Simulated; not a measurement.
# CuO2Mo, PBE with spin-orbit coupling: a self-consistent calculation at fixed positions

Program: an electronic-structure code (development build), plane waves with its own PAW datasets. The cell is a known structure type with other elements put in, at an estimated volume. It was generated, and needn't be a real material.

## Input

Lengths are in Å, energies in eV and positions fractional. Keys for the starting density, mixing and convergence are left out.

```yaml
crystal:
  lattice:
    - [3.0932544, 0.0, 0.0]
    - [-1.54662669, 2.67883649, 0.0]
    - [0.0, -1.78588762, 5.92975963]
  atoms:
    - { symbol: Cu, position: [0.0, 0.0, 0.0], spin: 1, spin_axis: [1.0, 0.0, 0.0] }
    - { symbol: O, position: [0.10792, 0.21584, 0.32376] }
    - { symbol: O, position: [0.89208, 0.78416, 0.67624] }
    - { symbol: Mo, position: [0.5, 0.0, 0.5], spin: 2, spin_axis: [1.0, 0.0, 0.0] }
kpoints:
  mp_grid: { grid: [7, 7, 3], shift: [0.0, 0.0, 0.5] }
magnetization:
  noncollinear: true
  spin_orbit: true
scf:
  occupations: { method: fermi_dirac }
hamiltonian:
  pseudopotentials: { kind: paw_fr }
  xc: pbe
basis:
  ecutwfc: 420
```

## Result

- Free energy: -12716.3132 eV per cell, -3179.0783 eV per atom (its zero depends on the PAW datasets)
- Energy extrapolated to zero smearing: -12716.2745 eV per cell
- Valence electrons: 45
- k-points at the start of the run: 44
- Spin: spinor wavefunctions, with every site's spin moment under 0.01 μB

Electrons near each atom are the smooth valence density's integral over a sphere (radii in Å: Cu 1.40, O 0.95, Mo 1.40). The spheres may overlap, only waves up to 11 Å⁻¹ are summed, and the values aren't ionic charges.

| Atom | Electrons |
|---|---|
| Cu 1 | 18.66 |
| O 2 | 5.78 |
| O 3 | 5.78 |
| Mo 4 | 13.05 |

Long-wave Fourier components of the smooth valence density, as its integral over the cell times exp(-iG·r), in electrons:

| h k l | d, Å | Re | Im |
|---|---|---|---|
| 0 0 1 | 5.930 | 0.91 | 0.00 |
| 0 0 2 | 2.965 | 16.8 | 0.00 |
| 1 0 0 | 2.649 | 13.3 | 0.00 |
| 1 -1 0 | 2.649 | 13.3 | 0.00 |
| 0 1 -1 | 2.649 | 13.3 | 0.00 |
| 0 1 0 | 2.565 | 21.5 | 0.00 |
| 1 -1 1 | 2.565 | 21.5 | 0.00 |
| 1 0 -1 | 2.565 | 21.5 | 0.00 |
| 1 0 1 | 2.295 | 11.6 | 0.00 |
| 1 -1 -1 | 2.295 | 11.6 | 0.00 |
| 0 1 -2 | 2.295 | 11.6 | 0.00 |
| 0 1 1 | 2.140 | 0.71 | 0.00 |
| 1 0 -2 | 2.140 | 0.71 | 0.00 |
| 1 -1 2 | 2.140 | 0.71 | 0.00 |

This state isn't known to be the ground state.
